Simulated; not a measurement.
# Zn8Sb8, r2SCAN: a self-consistent calculation at fixed positions

Program: an electronic-structure code (development build), plane waves with its own PAW datasets. The cell is disordered. It was generated, and needn't be a real material.

## Input

Lengths are in Å, energies in eV and positions fractional. Keys for the starting density, mixing and convergence are left out.

```yaml
crystal:
  lattice:
    - [7.93496, 0.064182, 1.007496]
    - [1.425719, 6.645191, -0.972375]
    - [0.008798, 1.100449, 7.420296]
  atoms:
    - { symbol: Zn, position: [0.528684, 0.896164, 0.617571] }
    - { symbol: Zn, position: [0.838421, 0.890883, 0.75916] }
    - { symbol: Zn, position: [0.053207, 0.209815, 0.706007] }
    - { symbol: Zn, position: [0.978643, 0.490037, 0.4343] }
    - { symbol: Zn, position: [0.273089, 0.553081, 0.216484] }
    - { symbol: Zn, position: [0.610925, 0.232876, 0.915927] }
    - { symbol: Zn, position: [0.892701, 0.19021, 0.111809] }
    - { symbol: Zn, position: [0.623264, 0.502502, 0.250536] }
    - { symbol: Sb, position: [0.73905, 0.223803, 0.52876] }
    - { symbol: Sb, position: [0.280491, 0.783867, 0.899026] }
    - { symbol: Sb, position: [0.169676, 0.817767, 0.526291] }
    - { symbol: Sb, position: [0.252786, 0.202417, 0.009582] }
    - { symbol: Sb, position: [0.980547, 0.562377, 0.967885] }
    - { symbol: Sb, position: [0.779107, 0.849563, 0.286298] }
    - { symbol: Sb, position: [0.364019, 0.410922, 0.669082] }
    - { symbol: Sb, position: [0.446053, 0.162416, 0.325629] }
kpoints:
  mp_grid: { grid: [3, 3, 3], shift: [0.0, 0.0, 0.5] }
magnetization:
  spin_polarized: false
scf:
  occupations: { method: fermi_dirac }
  lower_state_search: "off"
hamiltonian:
  pseudopotentials: { kind: paw }
  xc: r2scan
basis:
  ecutwfc: 500
```

## Result

- Free energy: -78592.1670 eV per cell, -4912.0104 eV per atom (its zero depends on the PAW datasets)
- Energy extrapolated to zero smearing: -78592.0454 eV per cell
- Valence electrons: 216
- k-points at the start of the run: 14
- Spin: not polarised

Electrons near each atom are the smooth valence density's integral over a sphere (radii in Å: Zn 1.40, Sb 1.40). The spheres may overlap, only waves up to 11 Å⁻¹ are summed, and the values aren't ionic charges.

| Atom | Electrons |
|---|---|
| Zn 1 | 11.01 |
| Zn 2 | 11.02 |
| Zn 3 | 11.03 |
| Zn 4 | 10.97 |
| Zn 5 | 11.09 |
| Zn 6 | 11.00 |
| Zn 7 | 11.02 |
| Zn 8 | 11.00 |
| Sb 9 | 13.06 |
| Sb 10 | 13.04 |
| Sb 11 | 13.00 |
| Sb 12 | 13.10 |
| Sb 13 | 13.00 |
| Sb 14 | 12.99 |
| Sb 15 | 13.03 |
| Sb 16 | 13.05 |

Long-wave Fourier components of the smooth valence density, as its integral over the cell times exp(-iG·r), in electrons:

| h k l | d, Å | Re | Im |
|---|---|---|---|
| 1 0 0 | 7.778 | 4.15 | -4.72 |
| 0 0 1 | 7.439 | -5.24 | 2.41 |
| 0 1 0 | 6.731 | -1.61 | -18.2 |
| 1 0 1 | 5.760 | 22.6 | -4.54 |
| 1 1 0 | 5.673 | 1.01 | 26.7 |
| 1 0 -1 | 5.060 | -5.29 | -17.1 |
| 0 1 -1 | 5.050 | -5.48 | -24.5 |
| 0 1 1 | 4.934 | -7.91 | 9.53 |
| 1 1 1 | 4.682 | -0.68 | 3.04 |
| 1 -1 0 | 4.656 | -16.6 | 3.27 |
| 1 1 -1 | 4.357 | -4.30 | -11.3 |
| 1 -1 1 | 4.123 | -2.21 | -5.97 |
| 2 0 0 | 3.889 | -13.3 | 12.3 |
| 1 -1 -1 | 3.790 | 16.1 | 1.12 |

This state isn't known to be the ground state.
